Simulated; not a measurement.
# Mo2P2O10, r2SCAN: a self-consistent calculation at fixed positions

Program: an electronic-structure code (development build), plane waves with its own PAW datasets. The cell is a slab in vacuum. It was generated, and needn't be a real material.

## Input

Lengths are in Å, energies in eV and positions fractional. Keys for the starting density, mixing and convergence are left out.

```yaml
crystal:
  lattice:
    - [5.218698, 0.0, 0.0]
    - [-0.121267, -5.234899, 0.0]
    - [0.0, 0.0, 22.91119253]
  atoms:
    - { symbol: Mo, position: [0.480122, 0.926342, 0.48571949] }
    - { symbol: Mo, position: [0.179887, 0.669855, 0.62900229] }
    - { symbol: P, position: [0.928755, 0.183505, 0.56633363] }
    - { symbol: P, position: [0.955559, 0.73699, 0.42521196] }
    - { symbol: O, position: [0.518855, 0.163519, 0.41846518] }
    - { symbol: O, position: [0.406565, 0.76314, 0.57149762] }
    - { symbol: O, position: [0.12997, 0.151902, 0.51123979] }
    - { symbol: O, position: [0.968615, 0.881493, 0.37099771] }
    - { symbol: O, position: [0.927356, 0.469092, 0.58916764] }
    - { symbol: O, position: [0.217085, 0.693105, 0.44208373] }
    - { symbol: O, position: [0.663764, 0.072887, 0.55476117] }
    - { symbol: O, position: [0.878221, 0.463696, 0.40013467] }
    - { symbol: O, position: [0.997346, 0.914084, 0.61293923] }
    - { symbol: O, position: [0.726068, 0.713083, 0.47882369] }
kpoints:
  mp_grid: { grid: [4, 4, 1], shift: [0.0, 0.0, 0.0] }
magnetization:
  spin_polarized: false
scf:
  occupations: { method: methfessel_paxton, width: 0.0588 }
  lower_state_search: "off"
hamiltonian:
  pseudopotentials: { kind: paw }
  xc: r2scan
efield:
  axis: 3
  dipole_correction: true
basis:
  ecutwfc: 500
```

## Result

- Free energy: -17127.4488 eV per cell, -1223.3892 eV per atom (its zero depends on the PAW datasets)
- Energy extrapolated to zero smearing: -17127.4500 eV per cell
- Valence electrons: 98
- k-points at the start of the run: 10
- Spin: not polarised

Electrons near each atom are the smooth valence density's integral over a sphere (radii in Å: Mo 1.40, P 1.39, O 0.95). The spheres may overlap, only waves up to 11 Å⁻¹ are summed, and the values aren't ionic charges.

| Atom | Electrons |
|---|---|
| Mo 1 | 13.22 |
| Mo 2 | 13.82 |
| P 3 | 8.04 |
| P 4 | 9.73 |
| O 5 | 5.34 |
| O 6 | 5.69 |
| O 7 | 5.72 |
| O 8 | 5.80 |
| O 9 | 5.89 |
| O 10 | 5.99 |
| O 11 | 5.99 |
| O 12 | 5.65 |
| O 13 | 5.96 |
| O 14 | 5.90 |

Long-wave Fourier components of the smooth valence density, as its integral over the cell times exp(-iG·r), in electrons:

| h k l | d, Å | Re | Im |
|---|---|---|---|
| 0 0 1 | 22.911 | -84.2 | 6.75 |
| 0 0 2 | 11.456 | 50.1 | -8.65 |
| 0 0 3 | 7.637 | -12.5 | 4.65 |
| 0 0 4 | 5.728 | -12.9 | 2.27 |
| 0 1 0 | 5.235 | 11.7 | 23.4 |
| 1 0 0 | 5.217 | 10.8 | -3.34 |
| 0 1 1 | 5.103 | -16.4 | -20.4 |
| 0 1 -1 | 5.103 | -7.52 | -16.4 |
| 1 0 1 | 5.087 | 2.12 | 5.20 |
| 1 0 -1 | 5.087 | -13.2 | -1.98 |
| 0 1 2 | 4.761 | 17.3 | 8.51 |
| 0 1 -2 | 4.761 | 7.67 | 5.21 |
| 1 0 2 | 4.748 | -16.7 | -3.81 |
| 1 0 -2 | 4.748 | 2.70 | 7.77 |

This state isn't known to be the ground state.
